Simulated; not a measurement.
# PtSc, PBE: a self-consistent calculation at fixed positions

Program: an electronic-structure code (development build), plane waves with its own PAW datasets. The cell is a known structure type with other elements put in, then strained and with its atoms displaced. It was generated, and needn't be a real material.

## Input

Lengths are in Å, energies in eV and positions fractional. Keys for the starting density, mixing and convergence are left out.

```yaml
crystal:
  lattice:
    - [3.399892, -0.003788, 0.007901]
    - [-0.003788, 3.313472, -0.004831]
    - [0.007901, -0.004831, 3.342977]
  atoms:
    - { symbol: Pt, position: [0.996475, 0.993772, 0.042549] }
    - { symbol: Sc, position: [0.491881, 0.534359, 0.491419] }
kpoints:
  mp_grid: { grid: [5, 5, 5], shift: [0.0, 0.5, 0.5] }
magnetization:
  spin_polarized: false
scf:
  occupations: { method: fermi_dirac }
  lower_state_search: "off"
hamiltonian:
  pseudopotentials: { kind: paw }
  xc: pbe
basis:
  ecutwfc: 420
```

## Result

- Free energy: -14661.1960 eV per cell, -7330.5980 eV per atom (its zero depends on the PAW datasets)
- Energy extrapolated to zero smearing: -14661.1739 eV per cell
- Valence electrons: 29
- k-points at the start of the run: 63
- Spin: not polarised

Electrons near each atom are the smooth valence density's integral over a sphere (radii in Å: Pt 1.40, Sc 1.40). The spheres may overlap, only waves up to 11 Å⁻¹ are summed, and the values aren't ionic charges.

| Atom | Electrons |
|---|---|
| Pt 1 | 16.97 |
| Sc 2 | 9.57 |

Long-wave Fourier components of the smooth valence density, as its integral over the cell times exp(-iG·r), in electrons:

| h k l | d, Å | Re | Im |
|---|---|---|---|
| 1 0 0 | 3.400 | 5.20 | -0.09 |
| 0 0 1 | 3.343 | 4.65 | -3.57 |
| 0 1 0 | 3.313 | 5.18 | 1.96 |
| 1 0 1 | 2.389 | 13.1 | -1.51 |
| 1 0 -1 | 2.378 | 13.0 | 2.36 |
| 1 -1 0 | 2.376 | 13.1 | 1.17 |
| 1 1 0 | 2.370 | 13.2 | -0.31 |
| 0 1 -1 | 2.357 | 12.6 | 1.16 |
| 0 1 1 | 2.350 | 12.8 | -2.65 |
| 1 -1 1 | 1.941 | 1.99 | -2.90 |
| 1 1 1 | 1.935 | 1.92 | -0.78 |
| 1 1 -1 | 1.933 | 1.79 | 2.74 |
| 1 -1 -1 | 1.932 | 1.92 | 0.64 |
| 2 0 0 | 1.700 | 7.66 | 0.52 |

This state isn't known to be the ground state.
